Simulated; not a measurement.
# Sc2H2O8, a composed functional: a self-consistent calculation at fixed positions

Program: an electronic-structure code (development build), plane waves with its own PAW datasets. The cell is a known structure type with other elements put in, at an estimated volume. It was generated, and needn't be a real material.

## Input

Lengths are in Å, energies in eV and positions fractional. Keys for the starting density, mixing and convergence are left out.

```yaml
crystal:
  lattice:
    - [0.0, 4.90109, 0.0]
    - [4.90109, 0.0, 0.0]
    - [2.450545, 2.450545, -5.317721]
  atoms:
    - { symbol: Sc, position: [0.875, 0.625, 0.75] }
    - { symbol: Sc, position: [0.125, 0.375, 0.25] }
    - { symbol: H, position: [0.375, 0.125, 0.75] }
    - { symbol: H, position: [0.625, 0.875, 0.25] }
    - { symbol: O, position: [0.21999, 0.36066, 0.58272] }
    - { symbol: O, position: [0.86066, 0.19729, 0.08272] }
    - { symbol: O, position: [0.69729, 0.05662, 0.58272] }
    - { symbol: O, position: [0.55662, 0.71999, 0.08272] }
    - { symbol: O, position: [0.78001, 0.63934, 0.41728] }
    - { symbol: O, position: [0.13934, 0.80271, 0.91728] }
    - { symbol: O, position: [0.30271, 0.94338, 0.41728] }
    - { symbol: O, position: [0.44338, 0.28001, 0.91728] }
kpoints:
  mp_grid: { grid: [4, 4, 4], shift: [0.0, 0.0, 0.5] }
magnetization:
  spin_polarized: false
scf:
  occupations: { method: fermi_dirac }
  lower_state_search: "off"
hamiltonian:
  pseudopotentials: { kind: paw }
  xc: { exchange: b88, correlation: lda }
basis:
  ecutwfc: 420
```

## Result

- Free energy: -8956.6869 eV per cell, -746.3906 eV per atom (its zero depends on the PAW datasets)
- Energy extrapolated to zero smearing: -8956.4166 eV per cell
- Valence electrons: 72
- k-points at the start of the run: 12
- Spin: not polarised

Electrons near each atom are the smooth valence density's integral over a sphere (radii in Å: Sc 1.40, H 0.66, O 0.95). The spheres may overlap, only waves up to 11 Å⁻¹ are summed, and the values aren't ionic charges.

| Atom | Electrons |
|---|---|
| Sc 1 | 9.45 |
| Sc 2 | 9.45 |
| H 3 | 0.41 |
| H 4 | 0.41 |
| O 5 | 5.37 |
| O 6 | 5.37 |
| O 7 | 5.37 |
| O 8 | 5.37 |
| O 9 | 5.37 |
| O 10 | 5.37 |
| O 11 | 5.37 |
| O 12 | 5.37 |

Long-wave Fourier components of the smooth valence density, as its integral over the cell times exp(-iG·r), in electrons:

| h k l | d, Å | Re | Im |
|---|---|---|---|
| 0 1 0 | 4.451 | -5.84 | 0.00 |
| 0 1 1 | 4.451 | -5.84 | 0.00 |
| 1 0 0 | 4.451 | 5.84 | 0.00 |
| 1 0 1 | 4.451 | -5.84 | 0.00 |
| 1 1 0 | 2.903 | -13.8 | 0.00 |
| 1 1 2 | 2.903 | 13.8 | 0.00 |
| 1 -1 1 | 2.903 | 13.8 | 0.00 |
| 1 -1 -1 | 2.903 | -13.8 | 0.00 |
| 0 1 2 | 2.873 | 1.86 | 0.00 |
| 0 1 -1 | 2.873 | 1.86 | 0.00 |
| 1 0 2 | 2.873 | -1.86 | 0.00 |
| 1 0 -1 | 2.873 | 1.86 | 0.00 |
| 0 0 2 | 2.659 | 4.33 | 0.00 |
| 0 2 1 | 2.450 | -8.59 | 0.00 |

This state isn't known to be the ground state.
